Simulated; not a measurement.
# BSi2Ni6, PBE: a self-consistent calculation at fixed positions

Program: an electronic-structure code (development build), plane waves with its own PAW datasets. The cell is strained, with displaced atoms. It was generated, and needn't be a real material.

## Input

Lengths are in Å, energies in eV and positions fractional. Keys for the starting density, mixing and convergence are left out.

```yaml
crystal:
  lattice:
    - [6.053733, 0.06685, -0.100964]
    - [-2.968973, 5.249214, 0.010168]
    - [-0.047877, -0.022075, 2.9579]
  atoms:
    - { symbol: B, position: [0.983889, 0.988616, 0.5697] }
    - { symbol: Si, position: [0.324943, 0.621402, 0.001537] }
    - { symbol: Si, position: [0.68123, 0.341812, 0.020233] }
    - { symbol: Ni, position: [0.611631, 0.992345, 0.484745] }
    - { symbol: Ni, position: [0.415728, 0.410865, 0.516966] }
    - { symbol: Ni, position: [0.028992, 0.631905, 0.542257] }
    - { symbol: Ni, position: [0.26062, 0.010411, 0.015477] }
    - { symbol: Ni, position: [0.72937, 0.737654, 0.037088] }
    - { symbol: Ni, position: [0.984346, 0.22969, 0.990081] }
kpoints:
  mp_grid: { grid: [4, 4, 6], shift: [0.5, 0.0, 0.0] }
magnetization:
  spin_polarized: false
scf:
  occupations: { method: fermi_dirac }
  lower_state_search: "off"
hamiltonian:
  pseudopotentials: { kind: paw }
  xc: pbe
basis:
  ecutwfc: 420
```

## Result

- Free energy: -36469.1186 eV per cell, -4052.1243 eV per atom (its zero depends on the PAW datasets)
- Energy extrapolated to zero smearing: -36469.0417 eV per cell
- Valence electrons: 119
- k-points at the start of the run: 48
- Spin: not polarised

Electrons near each atom are the smooth valence density's integral over a sphere (radii in Å: B 1.15, Si 1.40, Ni 1.38). The spheres may overlap, only waves up to 11 Å⁻¹ are summed, and the values aren't ionic charges.

| Atom | Electrons |
|---|---|
| B 1 | 3.00 |
| Si 2 | 4.24 |
| Si 3 | 4.00 |
| Ni 4 | 18.00 |
| Ni 5 | 18.29 |
| Ni 6 | 18.01 |
| Ni 7 | 18.03 |
| Ni 8 | 18.35 |
| Ni 9 | 18.31 |

Long-wave Fourier components of the smooth valence density, as its integral over the cell times exp(-iG·r), in electrons:

| h k l | d, Å | Re | Im |
|---|---|---|---|
| 1 0 0 | 5.300 | 2.50 | 1.11 |
| 0 1 0 | 5.281 | 7.47 | 2.94 |
| 1 -1 0 | 5.202 | 8.21 | 2.00 |
| 1 1 0 | 3.072 | -20.5 | 2.78 |
| 2 -1 0 | 3.025 | -36.2 | 1.62 |
| 1 -2 0 | 3.015 | -29.2 | 5.19 |
| 0 0 1 | 2.957 | 1.02 | 0.59 |
| 2 0 0 | 2.650 | 8.04 | -4.86 |
| 0 2 0 | 2.641 | 5.71 | -6.84 |
| 1 0 -1 | 2.622 | 13.4 | -3.60 |
| 2 -2 0 | 2.601 | 4.52 | 1.18 |
| 0 1 -1 | 2.596 | 15.9 | 0.84 |
| 1 -1 -1 | 2.594 | 16.6 | 2.67 |
| 0 1 1 | 2.564 | 19.5 | -9.06 |

This state isn't known to be the ground state.
